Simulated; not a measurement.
# H2Cu2O3, r2SCAN with spin-orbit coupling: a self-consistent calculation at fixed positions

Program: an electronic-structure code (development build), plane waves with its own PAW datasets. The cell is a known structure type with other elements put in, at an estimated volume. It was generated, and needn't be a real material.

## Input

Lengths are in Å, energies in eV and positions fractional. Keys for the starting density, mixing and convergence are left out.

```yaml
crystal:
  lattice:
    - [3.024074, 0.0, 0.0]
    - [-1.512037, 2.618926, 0.0]
    - [0.0, 0.0, 7.557733]
  atoms:
    - { symbol: H, position: [0.3333, 0.6667, 0.5666] }
    - { symbol: H, position: [0.6667, 0.3333, 0.4334] }
    - { symbol: Cu, position: [0.6667, 0.3333, 0.8399], spin: 1, spin_axis: [0.0, 0.0, 1.0] }
    - { symbol: Cu, position: [0.3333, 0.6667, 0.1601], spin: 1, spin_axis: [0.0, 0.0, 1.0] }
    - { symbol: O, position: [0.3333, 0.6667, 0.6949] }
    - { symbol: O, position: [0.6667, 0.3333, 0.3051] }
    - { symbol: O, position: [0.0, 0.0, 0.0] }
kpoints:
  mp_grid: { grid: [7, 7, 3], shift: [0.0, 0.0, 0.0] }
magnetization:
  noncollinear: true
  spin_orbit: true
scf:
  occupations: { method: cold, width: 0.0195 }
hamiltonian:
  pseudopotentials: { kind: paw_fr }
  xc: r2scan
basis:
  ecutwfc: 500
```

## Result

- Free energy: -14993.8955 eV per cell, -2141.9851 eV per atom (its zero depends on the PAW datasets)
- Energy extrapolated to zero smearing: -14993.8955 eV per cell
- Valence electrons: 58
- k-points at the start of the run: 44
- Spin: spinor wavefunctions
- Total spin moment of the cell: about (0.0, 0.0, 2.0) μB

Electrons near each atom are the smooth valence density's integral over a sphere (radii in Å: H 0.66, Cu 1.40, O 0.95). The spheres may overlap, only waves up to 11 Å⁻¹ are summed, and the values aren't ionic charges. The spin moments are the program's own, under a smooth weight round each atom that overlaps its neighbours', so an atom can show some of a neighbour's spin and they needn't add up to the total.

| Atom | Electrons | Spin moment (x, y, z), μB |
|---|---|---|
| H 1 | 1.04 | 0.00, 0.00, 0.09 |
| H 2 | 1.04 | 0.00, 0.00, 0.09 |
| Cu 3 | 18.71 | 0.00, 0.00, 0.68 |
| Cu 4 | 18.71 | 0.00, 0.00, 0.68 |
| O 5 | 5.88 | 0.00, 0.00, 0.17 |
| O 6 | 5.88 | 0.00, 0.00, 0.17 |
| O 7 | 5.69 | 0.00, 0.00, 0.45 |

Long-wave Fourier components of the smooth valence density, as its integral over the cell times exp(-iG·r), in electrons:

| h k l | d, Å | Re | Im |
|---|---|---|---|
| 0 0 1 | 7.558 | 19.5 | 0.00 |
| 0 0 2 | 3.779 | -15.5 | 0.00 |
| 1 0 0 | 2.619 | -14.0 | 0.00 |
| 0 1 0 | 2.619 | -14.0 | 0.00 |
| 1 -1 0 | 2.619 | -14.0 | 0.00 |
| 0 0 3 | 2.519 | -15.7 | 0.00 |
| 0 1 1 | 2.475 | 11.1 | 0.00 |
| 0 1 -1 | 2.475 | -14.1 | 0.00 |
| 1 0 1 | 2.475 | -14.1 | 0.00 |
| 1 0 -1 | 2.475 | 11.1 | 0.00 |
| 1 -1 1 | 2.475 | 11.1 | 0.00 |
| 1 -1 -1 | 2.475 | -14.1 | 0.00 |
| 1 0 2 | 2.152 | -12.3 | 0.00 |
| 1 0 -2 | 2.152 | 33.9 | 0.00 |

This state isn't known to be the ground state.
